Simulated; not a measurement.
# O2S2La2Cu2, PBE: a self-consistent calculation at fixed positions

Program: an electronic-structure code (development build), plane waves with its own PAW datasets. The cell is strained, with displaced atoms. It was generated, and needn't be a real material.

## Input

Lengths are in Å, energies in eV and positions fractional. Keys for the starting density, mixing and convergence are left out.

```yaml
crystal:
  lattice:
    - [3.931929, 0.00047, -0.002721]
    - [0.00047, 3.925396, -0.000535]
    - [-0.005799, -0.001139, 8.363989]
  atoms:
    - { symbol: O, position: [0.284153, 0.7784, 0.991089] }
    - { symbol: O, position: [0.759242, 0.250488, 0.993832] }
    - { symbol: S, position: [0.204785, 0.203269, 0.677435] }
    - { symbol: S, position: [0.730193, 0.719403, 0.31921] }
    - { symbol: La, position: [0.198997, 0.334314, 0.131598] }
    - { symbol: La, position: [0.768138, 0.767802, 0.868565] }
    - { symbol: Cu, position: [0.295047, 0.742603, 0.503509] }
    - { symbol: Cu, position: [0.798761, 0.218609, 0.524258] }
kpoints:
  mp_grid: { grid: [5, 5, 2], shift: [0.0, 0.0, 0.5] }
magnetization:
  spin_polarized: false
scf:
  occupations: { method: fermi_dirac }
  lower_state_search: "off"
hamiltonian:
  pseudopotentials: { kind: paw }
  xc: pbe
basis:
  ecutwfc: 420
```

## Result

- Free energy: -28698.7264 eV per cell, -3587.3408 eV per atom (its zero depends on the PAW datasets)
- Energy extrapolated to zero smearing: -28698.7264 eV per cell
- Valence electrons: 84
- k-points at the start of the run: 25
- Spin: not polarised

Electrons near each atom are the smooth valence density's integral over a sphere (radii in Å: O 0.95, S 1.32, La 1.40, Cu 1.40). The spheres may overlap, only waves up to 11 Å⁻¹ are summed, and the values aren't ionic charges.

| Atom | Electrons |
|---|---|
| O 1 | 5.84 |
| O 2 | 5.85 |
| S 3 | 5.61 |
| S 4 | 5.40 |
| La 5 | 8.57 |
| La 6 | 8.59 |
| Cu 7 | 18.55 |
| Cu 8 | 18.72 |

Long-wave Fourier components of the smooth valence density, as the integral over the cell of the density times exp(-iG·r), in electrons:

| h k l | d, Å | Re | Im |
|---|---|---|---|
| 0 0 1 | 8.364 | -16.5 | 3.67 |
| 0 0 2 | 4.182 | 36.4 | -4.74 |
| 1 0 0 | 3.932 | 2.71 | 0.41 |
| 0 1 0 | 3.925 | 1.35 | 1.10 |
| 1 0 -1 | 3.560 | 3.56 | -0.49 |
| 1 0 1 | 3.557 | -3.15 | 1.63 |
| 0 1 -1 | 3.554 | -3.68 | -4.46 |
| 0 1 1 | 3.553 | -2.31 | 4.33 |
| 1 0 -2 | 2.867 | 6.44 | 1.92 |
| 1 0 2 | 2.863 | -8.23 | -3.48 |
| 0 1 -2 | 2.862 | 17.1 | -0.03 |
| 0 1 2 | 2.862 | -11.6 | 1.34 |
| 0 0 3 | 2.788 | -19.3 | 8.58 |
| 1 1 0 | 2.778 | 24.9 | -7.26 |

This state isn't known to be the ground state.
